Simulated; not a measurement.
# In4Te4Br4, PBEsol with spin-orbit coupling: a self-consistent calculation at fixed positions

Program: an electronic-structure code (development build), plane waves with its own PAW datasets. The cell is a known structure type with other elements put in, at an estimated volume. It was generated, and needn't be a real material.

## Input

Lengths are in Å, energies in eV and positions fractional. Keys for the starting density, mixing and convergence are left out.

```yaml
crystal:
  lattice:
    - [7.755992, 0.0, 0.0]
    - [0.0, 7.424663, 0.0]
    - [-3.66923, 0.0, 7.191954]
  atoms:
    - { symbol: In, position: [0.34, 0.3867, 0.6053] }
    - { symbol: In, position: [0.66, 0.8867, 0.8947] }
    - { symbol: In, position: [0.66, 0.6133, 0.3947] }
    - { symbol: In, position: [0.34, 0.1133, 0.1053] }
    - { symbol: Te, position: [0.8127, 0.3585, 0.0662] }
    - { symbol: Te, position: [0.1873, 0.8585, 0.4338] }
    - { symbol: Te, position: [0.1873, 0.6415, 0.9338] }
    - { symbol: Te, position: [0.8127, 0.1415, 0.5662] }
    - { symbol: Br, position: [0.0378, 0.1956, 0.3896] }
    - { symbol: Br, position: [0.9622, 0.6956, 0.1104] }
    - { symbol: Br, position: [0.9622, 0.8044, 0.6104] }
    - { symbol: Br, position: [0.0378, 0.3044, 0.8896] }
kpoints:
  mp_grid: { grid: [3, 3, 3], shift: [0.0, 0.0, 0.5] }
magnetization:
  noncollinear: true
  spin_orbit: true
scf:
  occupations: { method: fermi_dirac }
hamiltonian:
  pseudopotentials: { kind: paw_fr }
  xc: pbesol
basis:
  ecutwfc: 420
```

## Result

- Free energy: -60665.1113 eV per cell, -5055.4259 eV per atom (its zero depends on the PAW datasets)
- Energy extrapolated to zero smearing: -60664.9616 eV per cell
- Valence electrons: 144
- k-points at the start of the run: 10
- Spin: spinor wavefunctions, with every site's spin moment under 0.01 μB

Electrons near each atom are the smooth valence density's integral over a sphere (radii in Å: In 1.40, Te 1.40, Br 1.40). The spheres may overlap, only waves up to 11 Å⁻¹ are summed, and the values aren't ionic charges.

| Atom | Electrons |
|---|---|
| In 1 | 11.29 |
| In 2 | 11.29 |
| In 3 | 11.29 |
| In 4 | 11.29 |
| Te 5 | 14.05 |
| Te 6 | 14.05 |
| Te 7 | 14.05 |
| Te 8 | 14.05 |
| Br 9 | 6.19 |
| Br 10 | 6.19 |
| Br 11 | 6.19 |
| Br 12 | 6.19 |

Long-wave Fourier components of the smooth valence density, as the integral over the cell of the density times exp(-iG·r), in electrons:

| h k l | d, Å | Re | Im |
|---|---|---|---|
| 1 0 0 | 6.909 | 19.9 | 0.00 |
| 0 1 1 | 5.166 | -10.4 | 0.00 |
| 0 1 -1 | 5.166 | -10.4 | 0.00 |
| 1 1 0 | 5.058 | 9.87 | 0.00 |
| 1 -1 0 | 5.058 | -9.87 | 0.00 |
| 1 1 -1 | 4.992 | -0.18 | 0.00 |
| 1 -1 -1 | 4.992 | -0.18 | 0.00 |
| 1 0 -2 | 4.026 | 4.93 | 0.00 |
| 0 2 0 | 3.712 | -15.7 | 0.00 |
| 1 1 1 | 3.610 | -48.9 | 0.00 |
| 1 -1 1 | 3.610 | -48.9 | 0.00 |
| 0 0 2 | 3.596 | 40.1 | 0.00 |
| 1 1 -2 | 3.539 | 0.14 | 0.00 |
| 1 -1 -2 | 3.539 | -0.14 | 0.00 |

This state isn't known to be the ground state.
